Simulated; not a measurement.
# PbRb2Cl6, r2SCAN: a self-consistent calculation at fixed positions

Program: an electronic-structure code (development build), plane waves with its own PAW datasets. The cell is strained, with displaced atoms. It was generated, and needn't be a real material.

## Input

Lengths are in Å, energies in eV and positions fractional. Keys for the starting density, mixing and convergence are left out.

```yaml
crystal:
  lattice:
    - [-0.022373, 5.111853, 5.089681]
    - [5.100228, -0.014822, 5.08213]
    - [5.074005, 5.078079, 0.011401]
  atoms:
    - { symbol: Pb, position: [0.008778, 0.017164, 0.987678] }
    - { symbol: Rb, position: [0.26166, 0.247448, 0.243635] }
    - { symbol: Rb, position: [0.739946, 0.750097, 0.748413] }
    - { symbol: Cl, position: [0.760146, 0.233111, 0.259412] }
    - { symbol: Cl, position: [0.256007, 0.760949, 0.235982] }
    - { symbol: Cl, position: [0.251979, 0.744401, 0.753161] }
    - { symbol: Cl, position: [0.753592, 0.254946, 0.749674] }
    - { symbol: Cl, position: [0.247723, 0.2435, 0.775407] }
    - { symbol: Cl, position: [0.769925, 0.729708, 0.250809] }
kpoints:
  mp_grid: { grid: [3, 3, 3], shift: [0.5, 0.5, 0.0] }
magnetization:
  spin_polarized: false
scf:
  occupations: { method: fermi_dirac }
  lower_state_search: "off"
hamiltonian:
  pseudopotentials: { kind: paw }
  xc: r2scan
basis:
  ecutwfc: 500
```

## Result

- Free energy: -24991.7701 eV per cell, -2776.8633 eV per atom (its zero depends on the PAW datasets)
- Energy extrapolated to zero smearing: -24991.7700 eV per cell
- Valence electrons: 74
- k-points at the start of the run: 14
- Spin: not polarised

Electrons near each atom are the smooth valence density's integral over a sphere (radii in Å: Pb 1.40, Rb 1.40, Cl 1.28). The spheres may overlap, only waves up to 11 Å⁻¹ are summed, and the values aren't ionic charges.

| Atom | Electrons |
|---|---|
| Pb 1 | 12.00 |
| Rb 2 | 7.44 |
| Rb 3 | 7.44 |
| Cl 4 | 6.22 |
| Cl 5 | 6.21 |
| Cl 6 | 6.19 |
| Cl 7 | 6.20 |
| Cl 8 | 6.26 |
| Cl 9 | 6.17 |

Long-wave Fourier components of the smooth valence density, as the integral over the cell of the density times exp(-iG·r), in electrons:

| h k l | d, Å | Re | Im |
|---|---|---|---|
| 1 0 0 | 5.906 | 11.4 | -0.65 |
| 0 1 0 | 5.894 | 11.5 | -1.10 |
| 1 1 1 | 5.872 | 11.4 | -0.86 |
| 0 0 1 | 5.854 | 12.7 | 0.74 |
| 1 0 1 | 5.102 | 8.63 | -2.58 |
| 0 1 1 | 5.098 | 8.66 | -1.13 |
| 1 1 0 | 5.080 | 8.58 | -2.62 |
| 1 -1 0 | 3.624 | 9.92 | -0.09 |
| 2 1 1 | 3.607 | 9.90 | 0.15 |
| 1 2 1 | 3.600 | 9.81 | -2.89 |
| 1 0 -1 | 3.597 | 9.95 | -2.36 |
| 0 1 -1 | 3.593 | 9.96 | -1.46 |
| 1 1 2 | 3.589 | 9.82 | -0.37 |
| 2 0 1 | 3.086 | 9.39 | -0.40 |

This state isn't known to be the ground state.
